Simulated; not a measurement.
# SrZrO3, PBE: a self-consistent calculation at fixed positions

Program: an electronic-structure code (development build), plane waves with its own PAW datasets. The cell is strained, with displaced atoms. It was generated, and needn't be a real material.

## Input

Lengths are in Å, energies in eV and positions fractional. Keys for the starting density, mixing and convergence are left out.

```yaml
crystal:
  lattice:
    - [4.087807, 0.002731, 0.001596]
    - [0.002731, 4.075338, 0.005613]
    - [0.001596, 0.005613, 4.0877]
  atoms:
    - { symbol: Sr, position: [0.017072, 0.955169, 0.011093] }
    - { symbol: Zr, position: [0.489231, 0.507725, 0.508725] }
    - { symbol: O, position: [0.477429, 0.49118, 0.046881] }
    - { symbol: O, position: [0.009608, 0.503629, 0.507756] }
    - { symbol: O, position: [0.48625, 0.990359, 0.514314] }
kpoints:
  mp_grid: { grid: [5, 5, 5], shift: [0.0, 0.5, 0.5] }
magnetization:
  spin_polarized: false
scf:
  occupations: { method: fermi_dirac }
  lower_state_search: "off"
hamiltonian:
  pseudopotentials: { kind: paw }
  xc: pbe
basis:
  ecutwfc: 420
```

## Result

- Free energy: -9438.5892 eV per cell, -1887.7178 eV per atom (its zero depends on the PAW datasets)
- Energy extrapolated to zero smearing: -9438.5892 eV per cell
- Valence electrons: 40
- k-points at the start of the run: 63
- Spin: not polarised

Electrons near each atom are the smooth valence density's integral over a sphere (radii in Å: Sr 1.40, Zr 1.40, O 0.95). The spheres may overlap, only waves up to 11 Å⁻¹ are summed, and the values aren't ionic charges.

| Atom | Electrons |
|---|---|
| Sr 1 | 8.01 |
| Zr 2 | 10.98 |
| O 3 | 5.80 |
| O 4 | 5.78 |
| O 5 | 5.78 |

Long-wave Fourier components of the smooth valence density, as the integral over the cell of the density times exp(-iG·r), in electrons:

| h k l | d, Å | Re | Im |
|---|---|---|---|
| 1 0 0 | 4.088 | -6.82 | -2.75 |
| 0 0 1 | 4.088 | -7.08 | -0.82 |
| 0 1 0 | 4.075 | -7.09 | 2.28 |
| 1 0 1 | 2.892 | 5.64 | 0.45 |
| 0 1 1 | 2.890 | 5.61 | 1.22 |
| 1 0 -1 | 2.889 | 5.93 | -0.54 |
| 1 1 0 | 2.888 | 5.53 | 1.47 |
| 1 -1 0 | 2.884 | 5.23 | -0.58 |
| 0 1 -1 | 2.882 | 5.66 | -0.55 |
| 1 1 1 | 2.361 | 10.1 | -0.15 |
| 1 -1 -1 | 2.358 | 9.79 | 0.11 |
| 1 1 -1 | 2.356 | 9.54 | 3.00 |
| 1 -1 1 | 2.355 | 9.74 | -3.06 |
| 2 0 0 | 2.044 | 15.0 | 0.97 |

This state isn't known to be the ground state.
